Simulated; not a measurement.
# Cd2F2O2H2, a composed functional: a self-consistent calculation at fixed positions

Program: an electronic-structure code (development build), plane waves with its own PAW datasets. The cell is a known structure type with other elements put in, at an estimated volume. It was generated, and needn't be a real material.

## Input

Lengths are in Å, energies in eV and positions fractional. Keys for the starting density, mixing and convergence are left out.

```yaml
crystal:
  lattice:
    - [1.689637, 2.926535, 0.0]
    - [-1.689637, 2.926535, 0.0]
    - [0.0, 0.0, 9.482281]
  atoms:
    - { symbol: Cd, position: [0.3333, 0.3334, 0.0] }
    - { symbol: Cd, position: [0.6666, 0.6667, 0.5] }
    - { symbol: F, position: [0.3333, 0.3334, 0.337] }
    - { symbol: F, position: [0.6666, 0.6667, 0.837] }
    - { symbol: O, position: [0.0, 0.0, 0.1] }
    - { symbol: O, position: [0.0, 0.0, 0.6] }
    - { symbol: H, position: [0.0, 0.0, 0.0] }
    - { symbol: H, position: [0.0, 0.0, 0.5] }
kpoints:
  mp_grid: { grid: [5, 5, 1], shift: [0, 0, 0] }
magnetization:
  spin_polarized: false
scf:
  occupations: { method: fermi_dirac, width: 0.07 }
hamiltonian:
  pseudopotentials: { kind: paw }
  xc:
    exchange: pbe
    correlation: pbe
    exx: { coeff: 0.208, omega: 0.146 }
basis:
  ecutwfc: 420
```

## Result

The hybrid ran on the mesh above. Its free energy and density were then corrected to a 6×6×2 mesh, by adding the change that a PBE run showed between the two meshes.

- Free energy: -19294.2554 eV per cell, -2411.7819 eV per atom (its zero depends on the PAW datasets)
- Valence electrons: 68
- k-points at the start of the run: 9
- Spin: not polarised

Electrons near each atom are the smooth valence density's integral over a sphere (radii in Å: Cd 1.40, F 0.96, O 0.95, H 0.66). The spheres may overlap, only waves up to 11 Å⁻¹ are summed, and the values aren't ionic charges.

| Atom | Electrons |
|---|---|
| Cd 1 | 18.82 |
| Cd 2 | 18.82 |
| F 3 | 6.65 |
| F 4 | 6.65 |
| O 5 | 5.88 |
| O 6 | 5.88 |
| H 7 | 1.20 |
| H 8 | 1.20 |

Long-wave Fourier components of the smooth valence density, as its integral over the cell times exp(-iG·r), in electrons:

| h k l | d, Å | Re | Im |
|---|---|---|---|
| 0 0 2 | 4.741 | 31.9 | 1.09 |
| 0 1 0 | 2.926 | -8.78 | 0.01 |
| 1 0 0 | 2.926 | -8.78 | -0.01 |
| 1 1 0 | 2.926 | -8.78 | 0.00 |
| 0 1 1 | 2.796 | -7.85 | -17.4 |
| 0 1 -1 | 2.796 | 7.83 | -17.4 |
| 1 0 1 | 2.796 | -7.83 | -17.4 |
| 1 0 -1 | 2.796 | 7.85 | -17.4 |
| 1 1 1 | 2.796 | 7.84 | 17.4 |
| 1 1 -1 | 2.796 | -7.84 | 17.4 |
| 0 1 2 | 2.490 | -6.13 | -11.8 |
| 0 1 -2 | 2.490 | -6.13 | 11.8 |
| 1 0 2 | 2.490 | -6.13 | -11.8 |
| 1 0 -2 | 2.490 | -6.13 | 11.8 |

This state isn't known to be the ground state.
